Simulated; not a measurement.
# Sc4Ru4, PBE: a self-consistent calculation at fixed positions

Program: an electronic-structure code (development build), plane waves with its own PAW datasets. The cell is strained, with displaced atoms. It was generated, and needn't be a real material.

## Input

Lengths are in Å, energies in eV and positions fractional. Keys for the starting density, mixing and convergence are left out.

```yaml
crystal:
  lattice:
    - [3.241488, 3.199381, -3.216268]
    - [-3.26914, 3.195778, 3.185012]
    - [3.233213, -0.029454, 3.178539]
  atoms:
    - { symbol: Sc, position: [0.24094, 0.254272, 0.514291] }
    - { symbol: Sc, position: [0.740869, 0.729926, 0.506325] }
    - { symbol: Sc, position: [0.51844, 0.998104, 0.00439] }
    - { symbol: Sc, position: [0.000204, 0.494178, 0.003405] }
    - { symbol: Ru, position: [0.981336, 0.99577, 0.983901], spin: 2, spin_axis: [0.7684, -0.60055, 0.22114] }
    - { symbol: Ru, position: [0.505604, 0.507473, 0.022916], spin: 2, spin_axis: [0.79187, -0.58114, 0.18764] }
    - { symbol: Ru, position: [0.750708, 0.258883, 0.474056], spin: 2, spin_axis: [-0.58609, -0.20757, -0.78321] }
    - { symbol: Ru, position: [0.227254, 0.747141, 0.477417], spin: 2, spin_axis: [0.2622, -0.24558, -0.93324] }
kpoints:
  mp_grid: { grid: [4, 4, 4], shift: [0.0, 0.5, 0.5] }
magnetization:
  noncollinear: true
  spin_orbit: false
scf:
  occupations: { method: fermi_dirac }
hamiltonian:
  pseudopotentials: { kind: paw }
  xc: pbe
basis:
  ecutwfc: 420
```

## Result

- Free energy: -32061.7627 eV per cell, -4007.7203 eV per atom (its zero depends on the PAW datasets)
- Energy extrapolated to zero smearing: -32061.6442 eV per cell
- Valence electrons: 108
- k-points at the start of the run: 64
- Spin: spinor wavefunctions, with every site's spin moment under 0.01 μB

Electrons near each atom are the smooth valence density's integral over a sphere (radii in Å: Sc 1.40, Ru 1.40). The spheres may overlap, only waves up to 11 Å⁻¹ are summed, and the values aren't ionic charges.

| Atom | Electrons |
|---|---|
| Sc 1 | 9.82 |
| Sc 2 | 9.93 |
| Sc 3 | 9.87 |
| Sc 4 | 9.91 |
| Ru 5 | 15.18 |
| Ru 6 | 15.20 |
| Ru 7 | 15.21 |
| Ru 8 | 15.17 |

Long-wave Fourier components of the smooth valence density, as its integral over the cell times exp(-iG·r), in electrons:

| h k l | d, Å | Re | Im |
|---|---|---|---|
| 1 0 0 | 5.240 | 1.97 | 3.24 |
| 0 1 0 | 5.235 | -2.35 | 0.73 |
| 1 -1 0 | 4.565 | 0.08 | 0.59 |
| 0 0 1 | 4.533 | 0.14 | -3.76 |
| 0 1 -1 | 3.462 | 1.79 | -2.13 |
| 1 0 -1 | 3.430 | -2.09 | -0.13 |
| 1 0 1 | 3.427 | -1.00 | 4.84 |
| 0 1 1 | 3.393 | 2.10 | 3.25 |
| 1 -1 1 | 3.244 | 13.6 | 7.86 |
| 1 1 0 | 3.197 | 14.1 | 0.69 |
| 1 -1 -1 | 3.189 | 14.1 | -0.02 |
| 2 -1 0 | 2.749 | -1.42 | 0.63 |
| 1 -2 0 | 2.747 | -1.73 | 0.51 |
| 1 1 -1 | 2.629 | 0.04 | 4.62 |

This state isn't known to be the ground state.
